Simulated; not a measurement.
# La2Cu2Si2, a composed functional: a self-consistent calculation at fixed positions

Program: an electronic-structure code (development build), plane waves with its own PAW datasets. The cell is strained, with displaced atoms. It was generated, and needn't be a real material.

## Input

Lengths are in Å, energies in eV and positions fractional. Keys for the starting density, mixing and convergence are left out.

```yaml
crystal:
  lattice:
    - [4.161177, 0.020541, 0.041009]
    - [-2.0628, 3.6787, -0.11415]
    - [0.078402, -0.206732, 8.164465]
  atoms:
    - { symbol: La, position: [0.968763, 0.986807, 0.013392] }
    - { symbol: La, position: [0.015432, 0.006945, 0.500635] }
    - { symbol: Cu, position: [0.324513, 0.683999, 0.255859], spin: 1.0 }
    - { symbol: Cu, position: [0.637669, 0.330022, 0.755358], spin: 1.0 }
    - { symbol: Si, position: [0.325823, 0.656862, 0.732626] }
    - { symbol: Si, position: [0.675057, 0.291748, 0.243141] }
kpoints:
  mp_grid: { grid: [3, 3, 1], shift: [0, 0, 0] }
magnetization:
  spin_polarized: true
scf:
  occupations: { method: fermi_dirac }
hamiltonian:
  pseudopotentials: { kind: paw }
  xc:
    exchange: pbe
    correlation: pbe
    exx: [{ coeff: 0.399, omega: 0.578 }, { coeff: 0.14 }]
basis:
  ecutwfc: 420
```

## Result

The hybrid ran on the mesh above. Its free energy and density were then corrected to a 5×5×3 mesh, by adding the change that a PBE run showed between the two meshes.

- Free energy: -27037.1626 eV per cell, -4506.1938 eV per atom (its zero depends on the PAW datasets)
- Valence electrons: 68
- k-points at the start of the run: 5
- Spin: collinear
- Total spin moment of the cell: about 0.5 μB

Electrons near each atom are the smooth valence density's integral over a sphere (radii in Å: La 1.40, Cu 1.40, Si 1.40). The spheres may overlap, only waves up to 11 Å⁻¹ are summed, and the values aren't ionic charges. The spin moments are the program's own, from other spheres that don't overlap.

| Atom | Electrons | Spin moment, μB |
|---|---|---|
| La 1 | 8.20 | 0.06 |
| La 2 | 8.19 | 0.06 |
| Cu 3 | 18.83 | 0.03 |
| Cu 4 | 18.76 | 0.02 |
| Si 5 | 3.45 | -0.01 |
| Si 6 | 3.54 | -0.01 |

Long-wave Fourier components of the smooth valence density, as the integral over the cell of the density times exp(-iG·r), in electrons:

| h k l | d, Å | Re | Im |
|---|---|---|---|
| 0 0 1 | 8.155 | -0.33 | -0.75 |
| 0 0 2 | 4.078 | -24.8 | 0.54 |
| 0 1 0 | 3.685 | -4.77 | 0.55 |
| 1 0 0 | 3.639 | -8.55 | -1.54 |
| 1 -1 0 | 3.607 | -7.33 | -1.89 |
| 0 1 -1 | 3.424 | -24.8 | 1.47 |
| 1 -1 1 | 3.351 | 24.1 | 3.99 |
| 1 0 -1 | 3.333 | 22.4 | 5.88 |
| 1 0 1 | 3.314 | -22.7 | -0.90 |
| 0 1 1 | 3.296 | 24.8 | -2.63 |
| 1 -1 -1 | 3.248 | -23.6 | -4.66 |
| 0 1 -2 | 2.806 | 20.1 | 1.09 |
| 1 -1 2 | 2.760 | 21.8 | 0.95 |
| 1 0 -2 | 2.726 | 22.3 | 3.65 |

This state isn't known to be the ground state. The atoms' spin moments are those before the correction to the finer mesh.
